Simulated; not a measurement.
# Ca16O16, r2SCAN +U: a self-consistent calculation at fixed positions

Program: an electronic-structure code (development build), plane waves with its own PAW datasets. The cell is a crystal's, with a point defect. It was generated, and needn't be a real material.

## Input

Lengths are in Å, energies in eV and positions fractional. Keys for the starting density, mixing and convergence are left out.

```yaml
crystal:
  lattice:
    - [-4.84535448, 4.84535448, 4.84535448]
    - [4.84535448, -4.84535448, 4.84535448]
    - [4.84535448, 4.84535448, -4.84535448]
  atoms:
    - { symbol: Ca, position: [0.992863953, 0.992863953, 0.0] }
    - { symbol: Ca, position: [0.992863953, 0.25, 0.742863953] }
    - { symbol: Ca, position: [0.0, 0.5, 0.5] }
    - { symbol: Ca, position: [0.0, 0.75, 0.25] }
    - { symbol: Ca, position: [0.25, 0.992863953, 0.742863953] }
    - { symbol: Ca, position: [0.25, 0.25, 0.5] }
    - { symbol: Ca, position: [0.25, 0.507136047, 0.257136047] }
    - { symbol: Ca, position: [0.25, 0.75, 0.0] }
    - { symbol: Ca, position: [0.5, 0.0, 0.5] }
    - { symbol: Ca, position: [0.507136047, 0.25, 0.257136047] }
    - { symbol: Ca, position: [0.507136047, 0.507136047, 0.0] }
    - { symbol: Ca, position: [0.5, 0.75, 0.75] }
    - { symbol: Ca, position: [0.75, 0.0, 0.25] }
    - { symbol: Ca, position: [0.75, 0.25, 0.0] }
    - { symbol: Ca, position: [0.75, 0.5, 0.75] }
    - { symbol: Ca, position: [0.75, 0.75, 0.5] }
    - { symbol: O, position: [0.5, 0.5, 0.5] }
    - { symbol: O, position: [0.5, 0.75, 0.25] }
    - { symbol: O, position: [0.5, 0.0, 0.0] }
    - { symbol: O, position: [0.5, 0.25, 0.75] }
    - { symbol: O, position: [0.75, 0.5, 0.25] }
    - { symbol: O, position: [0.75, 0.75, 0.0] }
    - { symbol: O, position: [0.75, 0.0, 0.75] }
    - { symbol: O, position: [0.75, 0.25, 0.5] }
    - { symbol: O, position: [0.0, 0.5, 0.0] }
    - { symbol: O, position: [0.0, 0.75, 0.75] }
    - { symbol: O, position: [0.0, 0.0, 0.5] }
    - { symbol: O, position: [0.0, 0.25, 0.25] }
    - { symbol: O, position: [0.25, 0.5, 0.75] }
    - { symbol: O, position: [0.25, 0.75, 0.5] }
    - { symbol: O, position: [0.25, 0.0, 0.25] }
    - { symbol: O, position: [0.25, 0.25, 0.0], spin: 1.0 }
kpoints:
  mp_grid: { grid: [3, 3, 3], shift: [0.5, 0.5, 0.5] }
magnetization:
  spin_polarized: true
scf:
  occupations: { method: fermi_dirac }
hamiltonian:
  pseudopotentials: { kind: paw }
  xc: r2scan
  hubbard:
    projectors: all-electron-ortho-atomic
    sites: [{ species: O, l: p, u_eff: 8.35 }]
basis:
  ecutwfc: 500
total_charge: 1
```

## Result

- Free energy: -38284.2994 eV per cell, -1196.3844 eV per atom (its zero depends on the PAW datasets)
- Energy extrapolated to zero smearing: -38284.2994 eV per cell
- Valence electrons: 255
- k-points at the start of the run: 14 (the crystal's symmetry wasn't imposed)
- Spin: collinear

Electrons near each atom are the smooth valence density's integral over a sphere (radii in Å: Ca 1.40, O 0.95). The spheres may overlap, only waves up to 11 Å⁻¹ are summed, and the values aren't ionic charges. The spin moments are the program's own, from other spheres that don't overlap.

| Atom | Electrons | Spin moment, μB |
|---|---|---|
| Ca 1 | 8.51 | 0.01 |
| Ca 2 | 8.52 | 0.00 |
| Ca 3 | 8.52 | 0.00 |
| Ca 4 | 8.52 | 0.00 |
| Ca 5 | 8.52 | 0.00 |
| Ca 6 | 8.52 | 0.00 |
| Ca 7 | 8.52 | 0.00 |
| Ca 8 | 8.52 | 0.00 |
| Ca 9 | 8.52 | 0.00 |
| Ca 10 | 8.52 | 0.00 |
| Ca 11 | 8.51 | 0.01 |
| Ca 12 | 8.52 | 0.00 |
| Ca 13 | 8.52 | 0.00 |
| Ca 14 | 8.52 | 0.00 |
| Ca 15 | 8.52 | 0.00 |
| Ca 16 | 8.52 | 0.00 |
| O 17 | 5.79 | 0.00 |
| O 18 | 5.79 | 0.00 |
| O 19 | 5.79 | 0.00 |
| O 20 | 5.79 | 0.00 |
| O 21 | 5.79 | 0.00 |
| O 22 | 5.80 | 0.01 |
| O 23 | 5.79 | 0.00 |
| O 24 | 5.81 | 0.00 |
| O 25 | 5.79 | 0.00 |
| O 26 | 5.79 | 0.00 |
| O 27 | 5.79 | 0.00 |
| O 28 | 5.79 | 0.00 |
| O 29 | 5.79 | 0.00 |
| O 30 | 5.81 | 0.00 |
| O 31 | 5.79 | 0.00 |
| O 32 | 5.51 | 0.89 |

Long-wave Fourier components of the smooth valence density, as its integral over the cell times exp(-iG·r), in electrons:

| h k l | d, Å | Re | Im |
|---|---|---|---|
| 0 0 1 | 6.852 | -1.90 | 0.00 |
| 0 1 0 | 6.852 | 0.00 | 1.86 |
| 0 1 -1 | 6.852 | 0.00 | 1.86 |
| 1 0 0 | 6.852 | 0.00 | 1.86 |
| 1 0 -1 | 6.852 | 0.00 | 1.86 |
| 1 -1 0 | 6.852 | -1.90 | 0.00 |
| 1 1 -1 | 4.845 | 0.32 | 0.00 |
| 1 -1 1 | 4.845 | -0.48 | 0.00 |
| 1 -1 -1 | 4.845 | -0.48 | 0.00 |
| 2 -1 -1 | 3.956 | 0.00 | 1.56 |
| 0 1 1 | 3.956 | 0.00 | 1.56 |
| 0 1 -2 | 3.956 | 0.00 | 1.56 |
| 0 2 -1 | 3.956 | 1.48 | 0.00 |
| 1 0 1 | 3.956 | 0.00 | 1.56 |

This state isn't known to be the ground state.
